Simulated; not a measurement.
# O3SrHf, r2SCAN: a self-consistent calculation at fixed positions

Program: an electronic-structure code (development build), plane waves with its own PAW datasets. The cell is strained, with displaced atoms. It was generated, and needn't be a real material.

## Input

Lengths are in Å, energies in eV and positions fractional. Keys for the starting density, mixing and convergence are left out.

```yaml
crystal:
  lattice:
    - [4.034922, 0.009843, -0.004607]
    - [0.009843, 4.015268, 0.012808]
    - [-0.004607, 0.012808, 4.044881]
  atoms:
    - { symbol: O, position: [0.536167, 0.970398, 0.974124] }
    - { symbol: O, position: [0.994089, 0.494982, 0.988109] }
    - { symbol: O, position: [0.956036, 0.988705, 0.54686] }
    - { symbol: Sr, position: [0.534025, 0.574977, 0.509325] }
    - { symbol: Hf, position: [0.983576, 0.016449, 0.033573] }
kpoints:
  mp_grid: { grid: [5, 5, 5], shift: [0.5, 0.5, 0.0] }
magnetization:
  spin_polarized: false
scf:
  occupations: { method: methfessel_paxton, width: 0.1049 }
  lower_state_search: "off"
hamiltonian:
  pseudopotentials: { kind: paw }
  xc: r2scan
basis:
  ecutwfc: 500
```

## Result

- Free energy: -21002.9213 eV per cell, -4200.5843 eV per atom (its zero depends on the PAW datasets)
- Energy extrapolated to zero smearing: -21002.9213 eV per cell
- Valence electrons: 54
- k-points at the start of the run: 63
- Spin: not polarised

Electrons near each atom are the smooth valence density's integral over a sphere (radii in Å: O 0.95, Sr 1.40, Hf 1.40). The spheres may overlap, only waves up to 11 Å⁻¹ are summed, and the values aren't ionic charges.

| Atom | Electrons |
|---|---|
| O 1 | 5.90 |
| O 2 | 5.85 |
| O 3 | 5.86 |
| Sr 4 | 8.09 |
| Hf 5 | 25.07 |

Long-wave Fourier components of the smooth valence density, as the integral over the cell of the density times exp(-iG·r), in electrons:

| h k l | d, Å | Re | Im |
|---|---|---|---|
| 0 0 1 | 4.045 | 19.1 | -1.09 |
| 1 0 0 | 4.035 | 19.4 | 6.26 |
| 0 1 0 | 4.015 | 19.8 | 1.92 |
| 1 0 -1 | 2.860 | 16.9 | 3.66 |
| 0 1 1 | 2.859 | 15.2 | -5.42 |
| 1 0 1 | 2.853 | 16.5 | -2.14 |
| 1 1 0 | 2.853 | 15.5 | -1.39 |
| 0 1 -1 | 2.841 | 16.5 | -1.23 |
| 1 -1 0 | 2.839 | 16.5 | 7.24 |
| 1 1 1 | 2.335 | 0.53 | -2.04 |
| 1 -1 -1 | 2.330 | -0.06 | 5.35 |
| 1 1 -1 | 2.328 | 1.06 | 3.42 |
| 1 -1 1 | 2.317 | 0.21 | 0.25 |
| 0 0 2 | 2.022 | 22.4 | -5.67 |

This state isn't known to be the ground state.
